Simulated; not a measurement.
# P8Ni4, PBE: a self-consistent calculation at fixed positions

Program: an electronic-structure code (development build), plane waves with its own PAW datasets. The cell is a known structure type with other elements put in, then strained and with its atoms displaced. It was generated, and needn't be a real material.

## Input

Lengths are in Å, energies in eV and positions fractional. Keys for the starting density, mixing and convergence are left out.

```yaml
crystal:
  lattice:
    - [5.723505, 0.016894, 0.1256]
    - [0.016888, 5.793401, -0.061579]
    - [-2.304336, -0.063738, 5.119113]
  atoms:
    - { symbol: P, position: [0.333344, 0.345514, 0.172166] }
    - { symbol: P, position: [0.662295, 0.86605, 0.312851] }
    - { symbol: P, position: [0.684051, 0.664489, 0.81887] }
    - { symbol: P, position: [0.329498, 0.150849, 0.666224] }
    - { symbol: Ni, position: [0.271615, 0.965019, 0.299205] }
    - { symbol: Ni, position: [0.714364, 0.518498, 0.237325] }
    - { symbol: Ni, position: [0.734297, 0.969053, 0.723492] }
    - { symbol: Ni, position: [0.250338, 0.514823, 0.806405] }
    - { symbol: P, position: [0.191044, 0.634517, 0.361838] }
    - { symbol: P, position: [0.820996, 0.110004, 0.126331] }
    - { symbol: P, position: [0.869834, 0.321849, 0.647043] }
    - { symbol: P, position: [0.147691, 0.891416, 0.864597] }
kpoints:
  mp_grid: { grid: [4, 3, 4], shift: [0.0, 0.0, 0.5] }
magnetization:
  spin_polarized: false
scf:
  occupations: { method: fermi_dirac }
  lower_state_search: "off"
hamiltonian:
  pseudopotentials: { kind: paw }
  xc: pbe
basis:
  ecutwfc: 420
```

## Result

- Free energy: -29405.2927 eV per cell, -2450.4411 eV per atom (its zero depends on the PAW datasets)
- Energy extrapolated to zero smearing: -29405.1992 eV per cell
- Valence electrons: 112
- k-points at the start of the run: 24
- Spin: not polarised

Electrons near each atom are the smooth valence density's integral over a sphere (radii in Å: P 1.39, Ni 1.38). The spheres may overlap, only waves up to 11 Å⁻¹ are summed, and the values aren't ionic charges.

| Atom | Electrons |
|---|---|
| P 1 | 4.72 |
| P 2 | 5.00 |
| P 3 | 4.91 |
| P 4 | 4.64 |
| Ni 5 | 18.43 |
| Ni 6 | 18.00 |
| Ni 7 | 18.73 |
| Ni 8 | 18.07 |
| P 9 | 4.74 |
| P 10 | 4.64 |
| P 11 | 4.48 |
| P 12 | 4.68 |

Long-wave Fourier components of the smooth valence density, as its integral over the cell times exp(-iG·r), in electrons:

| h k l | d, Å | Re | Im |
|---|---|---|---|
| 0 1 0 | 5.792 | 1.76 | 9.58 |
| 1 0 0 | 5.271 | -6.84 | -0.60 |
| 0 0 1 | 5.168 | -0.32 | -0.29 |
| 1 0 -1 | 4.726 | 1.45 | -6.77 |
| 1 -1 0 | 3.905 | 1.28 | 3.35 |
| 0 1 -1 | 3.898 | -12.8 | -2.28 |
| 1 1 0 | 3.892 | -0.82 | 0.16 |
| 0 1 1 | 3.815 | -10.1 | 1.14 |
| 1 1 -1 | 3.692 | 51.3 | 12.5 |
| 1 -1 -1 | 3.632 | 52.1 | 4.37 |
| 1 0 1 | 3.129 | 0.32 | 3.36 |
| 0 2 0 | 2.896 | 48.0 | 5.14 |
| 2 0 -1 | 2.838 | 0.27 | -1.03 |
| 1 0 -2 | 2.790 | -16.3 | -4.62 |

This state isn't known to be the ground state.
